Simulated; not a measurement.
# Nd2Co10, PBE +U: a self-consistent calculation at fixed positions

Program: an electronic-structure code (development build), plane waves with its own PAW datasets. The cell matches entry 1523965 of the Crystallography Open Database, at 0.991 times its volume per atom.

## Input

Lengths are in Å, energies in eV and positions fractional. Keys for the starting density, mixing and convergence are left out.

```yaml
crystal:
  lattice:
    - [10.02106911, 0.0, 0.0]
    - [-2.50526728, 4.33924654, 0.0]
    - [0.0, 0.0, 3.95778396]
  atoms:
    - { symbol: Nd, position: [0.0, 0.0, 0.0], spin: 3.0 }
    - { symbol: Nd, position: [0.5, 0.0, 0.0], spin: 3.0 }
    - { symbol: Co, position: [0.25, 0.0, 0.5], spin: 3.0 }
    - { symbol: Co, position: [0.75, 0.0, 0.5], spin: 3.0 }
    - { symbol: Co, position: [0.25, 0.5, 0.5], spin: 3.0 }
    - { symbol: Co, position: [0.75, 0.5, 0.5], spin: 3.0 }
    - { symbol: Co, position: [0.0, 0.5, 0.5], spin: 3.0 }
    - { symbol: Co, position: [0.5, 0.5, 0.5], spin: 3.0 }
    - { symbol: Co, position: [0.16665, 0.6667, 0.0], spin: 3.0 }
    - { symbol: Co, position: [0.66665, 0.6667, 0.0], spin: 3.0 }
    - { symbol: Co, position: [0.3333, 0.3333, 0.0], spin: 3.0 }
    - { symbol: Co, position: [0.8333, 0.3333, 0.0], spin: 3.0 }
kpoints:
  mp_grid: { grid: [2, 4, 5], shift: [0.0, 0.0, 0.5] }
magnetization:
  spin_polarized: true
scf:
  occupations: { method: gaussian, width: 0.1108 }
hamiltonian:
  pseudopotentials: { kind: paw }
  xc: pbe
  hubbard:
    projectors: all-electron-ortho-atomic
    sites:
      - { species: Co, l: d, u_eff: 3.39 }
      - { species: Nd, l: f, u_eff: 4.09 }
basis:
  ecutwfc: 420
```

## Result

- Free energy: -65901.9705 eV per cell, -5491.8309 eV per atom (its zero depends on the PAW datasets)
- Energy extrapolated to zero smearing: -65901.9568 eV per cell
- Valence electrons: 198
- k-points at the start of the run: 22 (the crystal's symmetry wasn't imposed)
- Spin: collinear
- Total spin moment of the cell: about 9.8 μB

Electrons near each atom are the smooth valence density's integral over a sphere (radii in Å: Nd 1.40, Co 1.39). The spheres may overlap, only waves up to 11 Å⁻¹ are summed, and the values aren't ionic charges. The spin moments are the program's own, from other spheres that don't overlap.

| Atom | Electrons | Spin moment, μB |
|---|---|---|
| Nd 1 | 11.63 | -3.22 |
| Nd 2 | 11.63 | -3.22 |
| Co 3 | 16.85 | 1.76 |
| Co 4 | 16.84 | 1.76 |
| Co 5 | 16.85 | 1.77 |
| Co 6 | 16.86 | 1.80 |
| Co 7 | 16.83 | 1.76 |
| Co 8 | 16.83 | 1.76 |
| Co 9 | 16.85 | 1.77 |
| Co 10 | 16.86 | 1.77 |
| Co 11 | 16.85 | 1.77 |
| Co 12 | 16.86 | 1.77 |

Long-wave Fourier components of the smooth valence density, as its integral over the cell times exp(-iG·r), in electrons:

| h k l | d, Å | Re | Im |
|---|---|---|---|
| 2 -1 0 | 4.339 | -39.6 | -0.01 |
| 2 0 0 | 4.339 | -39.7 | -0.01 |
| 0 1 0 | 4.339 | -39.6 | 0.00 |
| 0 0 1 | 3.958 | -10.8 | 0.00 |
| 1 0 1 | 3.601 | 0.00 | 0.02 |
| 3 -1 0 | 3.280 | 0.00 | -0.02 |
| 1 1 0 | 3.280 | 0.00 | -0.05 |
| 1 -1 1 | 3.106 | 0.00 | 0.02 |
| 2 -1 1 | 2.924 | 12.6 | -0.01 |
| 2 -1 -1 | 2.924 | 12.6 | -0.01 |
| 2 0 1 | 2.924 | 12.7 | -0.01 |
| 2 0 -1 | 2.924 | 12.7 | -0.01 |
| 0 1 1 | 2.924 | 12.6 | 0.00 |
| 0 1 -1 | 2.924 | 12.6 | 0.00 |

A later search on this cell and these settings reached a lower state, so the state above isn't the ground state. An open f shell has many self-consistent states, and a run often ends in a higher one.
